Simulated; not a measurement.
# Mo2B2Se2, HSE06: a self-consistent calculation at fixed positions

Program: an electronic-structure code (development build), plane waves with its own PAW datasets. The cell is a known structure type with other elements put in, at an estimated volume. It was generated, and needn't be a real material.

## Input

Lengths are in Å, energies in eV and positions fractional. Keys for the starting density, mixing and convergence are left out.

```yaml
crystal:
  lattice:
    - [0.0, 0.0, 4.456466]
    - [3.200225, 0.0, 0.0]
    - [1.600113, 5.698841, -2.228233]
  atoms:
    - { symbol: Mo, position: [0.6188, 0.8812, 0.2376], spin: 2.0 }
    - { symbol: Mo, position: [0.3812, 0.1188, 0.7624], spin: 2.0 }
    - { symbol: B, position: [0.221, 0.5, 0.0], spin: 0.0 }
    - { symbol: B, position: [0.779, 0.5, 0.0], spin: 0.0 }
    - { symbol: Se, position: [0.211, 0.789, 0.422], spin: 0.0 }
    - { symbol: Se, position: [0.789, 0.211, 0.578], spin: 0.0 }
kpoints:
  mp_grid: { grid: [3, 4, 2], shift: [0, 0, 0] }
magnetization:
  spin_polarized: true
scf:
  occupations: { method: fermi_dirac }
hamiltonian:
  pseudopotentials: { kind: paw }
  xc: hse06
basis:
  ecutwfc: 420
```

## Result

The hybrid ran on the mesh above. Its free energy and density were then corrected to a 4×6×3 mesh, by adding the change that a PBE run showed between the two meshes.

- Free energy: -21167.6491 eV per cell, -3527.9415 eV per atom (its zero depends on the PAW datasets)
- Valence electrons: 66
- k-points at the start of the run: 14
- Spin: collinear, with every site's spin moment under 0.01 μB

Electrons near each atom are the smooth valence density's integral over a sphere (radii in Å: Mo 1.40, B 1.15, Se 1.40). The spheres may overlap, only waves up to 11 Å⁻¹ are summed, and the values aren't ionic charges.

| Atom | Electrons |
|---|---|
| Mo 1 | 12.99 |
| Mo 2 | 12.99 |
| B 3 | 2.63 |
| B 4 | 2.63 |
| Se 5 | 15.48 |
| Se 6 | 15.48 |

Long-wave Fourier components of the smooth valence density, as its integral over the cell times exp(-iG·r), in electrons:

| h k l | d, Å | Re | Im |
|---|---|---|---|
| 0 0 1 | 5.699 | -18.2 | 0.00 |
| 1 0 0 | 4.151 | -7.80 | 0.00 |
| 1 0 -1 | 4.151 | -7.79 | 0.00 |
| 0 1 0 | 3.081 | 14.1 | 0.00 |
| 0 1 1 | 3.081 | 14.1 | 0.00 |
| 1 0 1 | 2.891 | -4.51 | 0.00 |
| 1 0 -2 | 2.891 | -4.50 | 0.00 |
| 0 0 2 | 2.849 | -0.19 | 0.00 |
| 1 1 0 | 2.599 | 6.27 | 0.00 |
| 1 -1 -1 | 2.599 | 6.27 | 0.00 |
| 0 1 2 | 2.448 | -21.7 | 0.00 |
| 0 1 -1 | 2.448 | -21.7 | 0.00 |
| 1 1 1 | 2.365 | -17.2 | 0.00 |
| 1 1 -1 | 2.365 | -17.2 | 0.00 |

This state isn't known to be the ground state.
